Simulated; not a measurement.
# Ag2Ho2, LDA: a self-consistent calculation at fixed positions

Program: an electronic-structure code (development build), plane waves with its own PAW datasets. The cell matches entry 1509379 of the Crystallography Open Database, at 1.021 times its volume per atom.

## Input

Lengths are in Å, energies in eV and positions fractional. Keys for the starting density, mixing and convergence are left out.

```yaml
crystal:
  lattice:
    - [3.61095626, 0.0, 0.0]
    - [0.0, 3.61095626, 0.0]
    - [0.0, 0.0, 7.22191252]
  atoms:
    - { symbol: Ag, position: [0.0, 0.0, 0.0] }
    - { symbol: Ag, position: [0.0, 0.0, 0.5] }
    - { symbol: Ho, position: [0.5, 0.5, 0.25] }
    - { symbol: Ho, position: [0.5, 0.5, 0.75] }
  symmetry: { detect: false, time_reversal: true }
kpoints:
  mp_grid: { grid: [5, 5, 3], shift: [0.5, 0.5, 0.0] }
magnetization:
  spin_polarized: true
scf:
  occupations: { method: fermi_dirac }
  lower_state_search: "off"
hamiltonian:
  pseudopotentials: { kind: paw }
  xc: lda
basis:
  ecutwfc: 420
```

## Result

- Free energy: -37116.5163 eV per cell, -9279.1291 eV per atom (its zero depends on the PAW datasets)
- Energy extrapolated to zero smearing: -37116.1139 eV per cell
- Valence electrons: 80
- k-points at the start of the run: 38
- Spin: collinear
- Total spin moment of the cell: about 7.0 μB

Electrons near each atom are the smooth valence density's integral over a sphere (radii in Å: Ag 1.40, Ho 1.40). The spheres may overlap, only waves up to 11 Å⁻¹ are summed, and the values aren't ionic charges. The spin moments are the program's own, from other spheres that don't overlap.

| Atom | Electrons | Spin moment, μB |
|---|---|---|
| Ag 1 | 18.14 | -0.01 |
| Ag 2 | 18.14 | -0.01 |
| Ho 3 | 18.87 | 3.50 |
| Ho 4 | 18.87 | 3.50 |

Long-wave Fourier components of the smooth valence density, as its integral over the cell times exp(-iG·r), in electrons:

| h k l | d, Å | Re | Im |
|---|---|---|---|
| 0 0 2 | 3.611 | -1.81 | 0.00 |
| 0 1 0 | 3.611 | -1.79 | 0.00 |
| 1 0 0 | 3.611 | -1.79 | 0.00 |
| 0 1 2 | 2.553 | 45.9 | 0.00 |
| 0 1 -2 | 2.553 | 45.9 | 0.00 |
| 1 0 2 | 2.553 | 45.9 | 0.00 |
| 1 0 -2 | 2.553 | 45.9 | 0.00 |
| 1 1 0 | 2.553 | 45.9 | 0.00 |
| 1 -1 0 | 2.553 | 45.9 | 0.00 |
| 1 1 2 | 2.085 | -2.39 | 0.00 |
| 1 1 -2 | 2.085 | -2.39 | 0.00 |
| 1 -1 2 | 2.085 | -2.39 | 0.00 |
| 1 -1 -2 | 2.085 | -2.39 | 0.00 |
| 0 0 4 | 1.806 | 30.6 | 0.00 |

This state isn't known to be the ground state. An open f shell has many self-consistent states, and a run often ends in a higher one.
